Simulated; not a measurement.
# Cu2BeHo, PBE: a self-consistent calculation at fixed positions

Program: an electronic-structure code (development build), plane waves with its own PAW datasets. The cell is a known structure type with other elements put in, then strained and with its atoms displaced. It was generated, and needn't be a real material.

## Input

Lengths are in Å, energies in eV and positions fractional. Keys for the starting density, mixing and convergence are left out.

```yaml
crystal:
  lattice:
    - [0.011885, 3.107985, 3.110528]
    - [3.098686, 0.008773, 3.11364]
    - [3.098721, 3.111131, 0.008739]
  atoms:
    - { symbol: Cu, position: [0.250056, 0.229482, 0.280815] }
    - { symbol: Cu, position: [0.743209, 0.779369, 0.757658] }
    - { symbol: Be, position: [0.955747, 0.014541, 0.03125] }
    - { symbol: Ho, position: [0.475552, 0.486184, 0.494671] }
kpoints:
  mp_grid: { grid: [5, 5, 5], shift: [0.0, 0.5, 0.5] }
magnetization:
  spin_polarized: false
scf:
  occupations: { method: fermi_dirac }
  lower_state_search: "off"
hamiltonian:
  pseudopotentials: { kind: paw }
  xc: pbe
basis:
  ecutwfc: 420
```

## Result

- Free energy: -24659.3057 eV per cell, -6164.8264 eV per atom (its zero depends on the PAW datasets)
- Energy extrapolated to zero smearing: -24658.9670 eV per cell
- Valence electrons: 61
- k-points at the start of the run: 63
- Spin: not polarised

Electrons near each atom are the smooth valence density's integral over a sphere (radii in Å: Cu 1.40, Be 1.31, Ho 1.40). The spheres may overlap, only waves up to 11 Å⁻¹ are summed, and the values aren't ionic charges.

| Atom | Electrons |
|---|---|
| Cu 1 | 18.67 |
| Cu 2 | 18.68 |
| Be 3 | 1.60 |
| Ho 4 | 19.25 |

Long-wave Fourier components of the smooth valence density, as its integral over the cell times exp(-iG·r), in electrons:

| h k l | d, Å | Re | Im |
|---|---|---|---|
| 1 1 1 | 3.593 | -15.7 | -3.87 |
| 0 0 1 | 3.580 | -16.6 | -0.40 |
| 0 1 0 | 3.579 | -9.36 | -1.53 |
| 1 0 0 | 3.575 | -14.8 | -2.09 |
| 1 1 0 | 3.108 | -15.2 | 3.64 |
| 1 0 1 | 3.105 | -15.1 | 5.58 |
| 0 1 1 | 3.093 | -14.8 | 5.85 |
| 2 1 1 | 2.199 | 33.7 | 1.76 |
| 1 2 1 | 2.196 | 33.2 | -0.01 |
| 1 1 2 | 2.196 | 33.5 | -2.84 |
| 0 1 -1 | 2.195 | 34.0 | 2.76 |
| 1 0 -1 | 2.188 | 34.3 | 4.70 |
| 1 -1 0 | 2.187 | 34.2 | 1.89 |
| 2 2 1 | 1.877 | -3.38 | -4.82 |

This state isn't known to be the ground state.
